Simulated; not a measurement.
# Ir4As12, r2SCAN: a self-consistent calculation at fixed positions

Program: an electronic-structure code (development build), plane waves with its own PAW datasets. The cell is disordered. It was generated, and needn't be a real material.

## Input

Lengths are in Å, energies in eV and positions fractional. Keys for the starting density, mixing and convergence are left out.

```yaml
crystal:
  lattice:
    - [6.5938, 0.302716, -0.959418]
    - [-0.456567, 6.632553, 0.719786]
    - [-0.82419, -0.359607, 7.086117]
  atoms:
    - { symbol: Ir, position: [0.21989, 0.070718, 0.011633] }
    - { symbol: Ir, position: [0.384567, 0.801491, 0.342735] }
    - { symbol: Ir, position: [0.504012, 0.338169, 0.380385] }
    - { symbol: Ir, position: [0.412116, 0.607454, 0.716994] }
    - { symbol: As, position: [0.117063, 0.486872, 0.390295] }
    - { symbol: As, position: [0.910621, 0.322403, 0.630059] }
    - { symbol: As, position: [0.111859, 0.100153, 0.357758] }
    - { symbol: As, position: [0.730909, 0.17582, 0.153893] }
    - { symbol: As, position: [0.784463, 0.660483, 0.42909] }
    - { symbol: As, position: [0.797962, 0.025833, 0.842815] }
    - { symbol: As, position: [0.056039, 0.801656, 0.728994] }
    - { symbol: As, position: [0.963933, 0.793751, 0.154815] }
    - { symbol: As, position: [0.225782, 0.485105, 0.009742] }
    - { symbol: As, position: [0.821733, 0.528738, 0.89736] }
    - { symbol: As, position: [0.349321, 0.20048, 0.690199] }
    - { symbol: As, position: [0.559992, 0.830364, 0.034836] }
kpoints:
  mp_grid: { grid: [3, 3, 3], shift: [0.0, 0.5, 0.5] }
magnetization:
  spin_polarized: false
scf:
  occupations: { method: fermi_dirac }
  lower_state_search: "off"
hamiltonian:
  pseudopotentials: { kind: paw }
  xc: r2scan
basis:
  ecutwfc: 500
```

## Result

- Free energy: -106159.6268 eV per cell, -6634.9767 eV per atom (its zero depends on the PAW datasets)
- Energy extrapolated to zero smearing: -106159.4495 eV per cell
- Valence electrons: 248
- k-points at the start of the run: 14
- Spin: not polarised

Electrons near each atom are the smooth valence density's integral over a sphere (radii in Å: Ir 1.40, As 1.40). The spheres may overlap, only waves up to 11 Å⁻¹ are summed, and the values aren't ionic charges.

| Atom | Electrons |
|---|---|
| Ir 1 | 15.78 |
| Ir 2 | 15.72 |
| Ir 3 | 15.65 |
| Ir 4 | 15.74 |
| As 5 | 14.11 |
| As 6 | 14.00 |
| As 7 | 14.09 |
| As 8 | 13.90 |
| As 9 | 14.03 |
| As 10 | 14.05 |
| As 11 | 13.95 |
| As 12 | 14.23 |
| As 13 | 13.86 |
| As 14 | 13.98 |
| As 15 | 13.88 |
| As 16 | 14.04 |

Long-wave Fourier components of the smooth valence density, as its integral over the cell times exp(-iG·r), in electrons:

| h k l | d, Å | Re | Im |
|---|---|---|---|
| 0 0 1 | 6.888 | 5.80 | -5.02 |
| 0 1 0 | 6.671 | -5.67 | 6.34 |
| 1 0 0 | 6.441 | 14.1 | -12.1 |
| 1 0 -1 | 5.457 | 5.02 | 5.17 |
| 0 1 1 | 4.934 | 27.4 | 2.03 |
| 1 -1 0 | 4.686 | 7.19 | -1.15 |
| 0 1 -1 | 4.662 | 20.5 | 19.2 |
| 1 1 0 | 4.584 | -2.07 | 1.11 |
| 1 -1 -1 | 4.362 | -0.87 | 7.15 |
| 1 0 1 | 4.197 | -1.14 | 13.1 |
| 1 1 -1 | 4.098 | -3.41 | 6.37 |
| 1 1 1 | 3.585 | -4.42 | 13.3 |
| 1 -1 1 | 3.520 | -4.94 | 13.9 |
| 0 0 2 | 3.444 | -3.87 | 18.2 |

This state isn't known to be the ground state.
